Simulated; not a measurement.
# Ni3Mo3Sb3, RPBE: a self-consistent calculation at fixed positions

Program: an electronic-structure code (development build), plane waves with its own PAW datasets. The cell is a known structure type with other elements put in, at an estimated volume. It was generated, and needn't be a real material.

## Input

Lengths are in Å, energies in eV and positions fractional. Keys for the starting density, mixing and convergence are left out.

```yaml
crystal:
  lattice:
    - [3.170155, 5.490864, 0.0]
    - [-3.170155, 5.490864, 0.0]
    - [0.0, 0.0, 4.006912]
  atoms:
    - { symbol: Ni, position: [0.25034, 0.74966, 0.0] }
    - { symbol: Ni, position: [0.74966, 0.0, 0.0] }
    - { symbol: Ni, position: [0.0, 0.25034, 0.0] }
    - { symbol: Mo, position: [0.58647, 0.41353, 0.5] }
    - { symbol: Mo, position: [0.41353, 0.0, 0.5] }
    - { symbol: Mo, position: [0.0, 0.58647, 0.5] }
    - { symbol: Sb, position: [0.33333, 0.33334, 0.0] }
    - { symbol: Sb, position: [0.66667, 0.66666, 0.0] }
    - { symbol: Sb, position: [0.0, 0.0, 0.5] }
kpoints:
  mp_grid: { grid: [4, 4, 5], shift: [0.0, 0.0, 0.5] }
magnetization:
  spin_polarized: false
scf:
  occupations: { method: fermi_dirac }
  lower_state_search: "off"
hamiltonian:
  pseudopotentials: { kind: paw }
  xc: rpbe
basis:
  ecutwfc: 420
```

## Result

- Free energy: -51901.2428 eV per cell, -5766.8048 eV per atom (its zero depends on the PAW datasets)
- Energy extrapolated to zero smearing: -51901.1088 eV per cell
- Valence electrons: 141
- k-points at the start of the run: 12
- Spin: not polarised

Electrons near each atom are the smooth valence density's integral over a sphere (radii in Å: Ni 1.38, Mo 1.40, Sb 1.40). The spheres may overlap, only waves up to 11 Å⁻¹ are summed, and the values aren't ionic charges.

| Atom | Electrons |
|---|---|
| Ni 1 | 17.95 |
| Ni 2 | 17.95 |
| Ni 3 | 17.95 |
| Mo 4 | 12.66 |
| Mo 5 | 12.66 |
| Mo 6 | 12.66 |
| Sb 7 | 13.60 |
| Sb 8 | 13.60 |
| Sb 9 | 13.65 |

Long-wave Fourier components of the smooth valence density, as its integral over the cell times exp(-iG·r), in electrons:

| h k l | d, Å | Re | Im |
|---|---|---|---|
| 0 1 0 | 5.491 | 8.15 | 0.00 |
| 1 0 0 | 5.491 | 8.15 | 0.00 |
| 1 1 0 | 5.491 | 8.15 | 0.00 |
| 0 0 1 | 4.007 | 27.0 | 0.00 |
| 0 1 1 | 3.237 | 1.11 | 0.00 |
| 0 1 -1 | 3.237 | 1.11 | 0.00 |
| 1 0 1 | 3.237 | 1.11 | 0.00 |
| 1 0 -1 | 3.237 | 1.11 | 0.00 |
| 1 1 1 | 3.237 | 1.11 | 0.00 |
| 1 1 -1 | 3.237 | 1.11 | 0.00 |
| 1 -1 0 | 3.170 | 3.50 | 12.4 |
| 1 2 0 | 3.170 | 3.50 | 12.4 |
| 2 1 0 | 3.170 | 3.50 | -12.4 |
| 0 2 0 | 2.745 | 0.38 | 0.00 |

This state isn't known to be the ground state.
